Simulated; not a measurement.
# Ca2H2I2Cl, PBE: a self-consistent calculation at fixed positions

Program: an electronic-structure code (development build), plane waves with its own PAW datasets. The cell is a crystal's, with a point defect. It was generated, and needn't be a real material.

## Input

Lengths are in Å, energies in eV and positions fractional. Keys for the starting density, mixing and convergence are left out.

```yaml
crystal:
  lattice:
    - [4.326331, 0.096972, 0.040494]
    - [0.096972, 4.348704, -0.022682]
    - [0.088936, -0.049816, 9.198927]
  atoms:
    - { symbol: Ca, position: [0.976022, 0.503803, 0.148606] }
    - { symbol: Ca, position: [0.473162, 0.994196, 0.835154] }
    - { symbol: H, position: [0.008292, 0.999106, 0.998257] }
    - { symbol: H, position: [0.457313, 0.487397, 0.995151] }
    - { symbol: I, position: [0.988559, 0.499961, 0.661938] }
    - { symbol: I, position: [0.525031, 0.996021, 0.336235] }
    - { symbol: Cl, position: [0.386327, 0.197322, 0.542174] }
kpoints:
  mp_grid: { grid: [4, 4, 2], shift: [0.5, 0.0, 0.5] }
magnetization:
  spin_polarized: false
scf:
  occupations: { method: fermi_dirac }
  lower_state_search: "off"
hamiltonian:
  pseudopotentials: { kind: paw }
  xc: pbe
total_charge: 2
basis:
  ecutwfc: 420
```

## Result

- Free energy: -19784.5622 eV per cell, -2826.3660 eV per atom (its zero depends on the PAW datasets)
- Energy extrapolated to zero smearing: -19784.4913 eV per cell
- Valence electrons: 61
- k-points at the start of the run: 16
- Spin: not polarised

Electrons near each atom are the smooth valence density's integral over a sphere (radii in Å: Ca 1.40, H 0.66, I 1.40, Cl 1.28). The spheres may overlap, only waves up to 11 Å⁻¹ are summed, and the values aren't ionic charges.

| Atom | Electrons |
|---|---|
| Ca 1 | 8.17 |
| Ca 2 | 8.20 |
| H 3 | 0.56 |
| H 4 | 0.57 |
| I 5 | 15.01 |
| I 6 | 15.15 |
| Cl 7 | 6.44 |

Long-wave Fourier components of the smooth valence density, as its integral over the cell times exp(-iG·r), in electrons:

| h k l | d, Å | Re | Im |
|---|---|---|---|
| 0 0 1 | 9.197 | -10.7 | 2.20 |
| 0 0 2 | 4.599 | -11.4 | -3.24 |
| 0 1 0 | 4.345 | 1.56 | -3.98 |
| 1 0 0 | 4.322 | -3.46 | -0.71 |
| 0 1 -1 | 3.946 | -3.19 | 13.5 |
| 1 0 1 | 3.942 | 7.22 | 9.96 |
| 0 1 1 | 3.912 | -0.56 | -5.27 |
| 1 0 -1 | 3.883 | 0.24 | -7.66 |
| 1 0 2 | 3.180 | -1.43 | -31.0 |
| 0 1 -2 | 3.176 | 1.75 | -31.9 |
| 0 1 2 | 3.141 | -2.38 | 25.3 |
| 1 1 0 | 3.136 | -33.5 | 0.75 |
| 1 0 -2 | 3.119 | -0.79 | 24.3 |
| 0 0 3 | 3.066 | 8.59 | 1.29 |

This state isn't known to be the ground state.
